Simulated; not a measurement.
# Si2Mo2PrC, r2SCAN: a self-consistent calculation at fixed positions

Program: an electronic-structure code (development build), plane waves with its own PAW datasets. The cell is a slab in vacuum. It was generated, and needn't be a real material.

## Input

Lengths are in Å, energies in eV and positions fractional. Keys for the starting density, mixing and convergence are left out.

```yaml
crystal:
  lattice:
    - [7.330264, 0.0, 0.0]
    - [0.060516, -4.300343, 0.0]
    - [0.0, 0.0, 12.172397]
  atoms:
    - { symbol: Si, position: [0.947724, 0.446779, 0.236723] }
    - { symbol: Si, position: [0.596711, 0.551452, 0.09314] }
    - { symbol: Mo, position: [0.935676, 0.4913, 0.026522] }
    - { symbol: Mo, position: [0.799459, 0.044324, 0.160432] }
    - { symbol: Pr, position: [0.246901, 0.077615, 0.149785] }
    - { symbol: C, position: [0.9762, 0.018109, 0.041819] }
kpoints:
  mp_grid: { grid: [3, 4, 1], shift: [0.5, 0.5, 0.0] }
magnetization:
  spin_polarized: false
scf:
  occupations: { method: fermi_dirac }
  lower_state_search: standard
hamiltonian:
  pseudopotentials: { kind: paw }
  xc: r2scan
basis:
  ecutwfc: 500
```

## Result

- Free energy: -18406.7196 eV per cell, -3067.7866 eV per atom (its zero depends on the PAW datasets)
- Energy extrapolated to zero smearing: -18406.5060 eV per cell
- Valence electrons: 53
- k-points at the start of the run: 6
- Spin: not polarised

Electrons near each atom are the smooth valence density's integral over a sphere (radii in Å: Si 1.40, Mo 1.40, Pr 1.40, C 1.06). The spheres may overlap, only waves up to 11 Å⁻¹ are summed, and the values aren't ionic charges.

| Atom | Electrons |
|---|---|
| Si 1 | 3.46 |
| Si 2 | 3.10 |
| Mo 3 | 12.65 |
| Mo 4 | 12.91 |
| Pr 5 | 10.38 |
| C 6 | 3.93 |

Long-wave Fourier components of the smooth valence density, as its integral over the cell times exp(-iG·r), in electrons:

| h k l | d, Å | Re | Im |
|---|---|---|---|
| 0 0 1 | 12.172 | 34.7 | -30.2 |
| 1 0 0 | 7.330 | 19.6 | 9.46 |
| 1 0 1 | 6.279 | 18.8 | -1.00 |
| 1 0 -1 | 6.279 | 10.2 | 14.4 |
| 0 0 2 | 6.086 | 4.38 | -29.6 |
| 1 0 2 | 4.682 | 11.4 | -4.27 |
| 1 0 -2 | 4.682 | 3.65 | 9.17 |
| 0 1 0 | 4.300 | 5.86 | -7.67 |
| 0 0 3 | 4.058 | -7.57 | -10.9 |
| 0 1 1 | 4.055 | -5.07 | -13.6 |
| 0 1 -1 | 4.055 | 6.55 | 5.44 |
| 1 1 0 | 3.732 | -3.47 | -5.28 |
| 1 -1 0 | 3.687 | -2.04 | 0.34 |
| 2 0 0 | 3.665 | -3.29 | 11.7 |

This state isn't known to be the ground state.
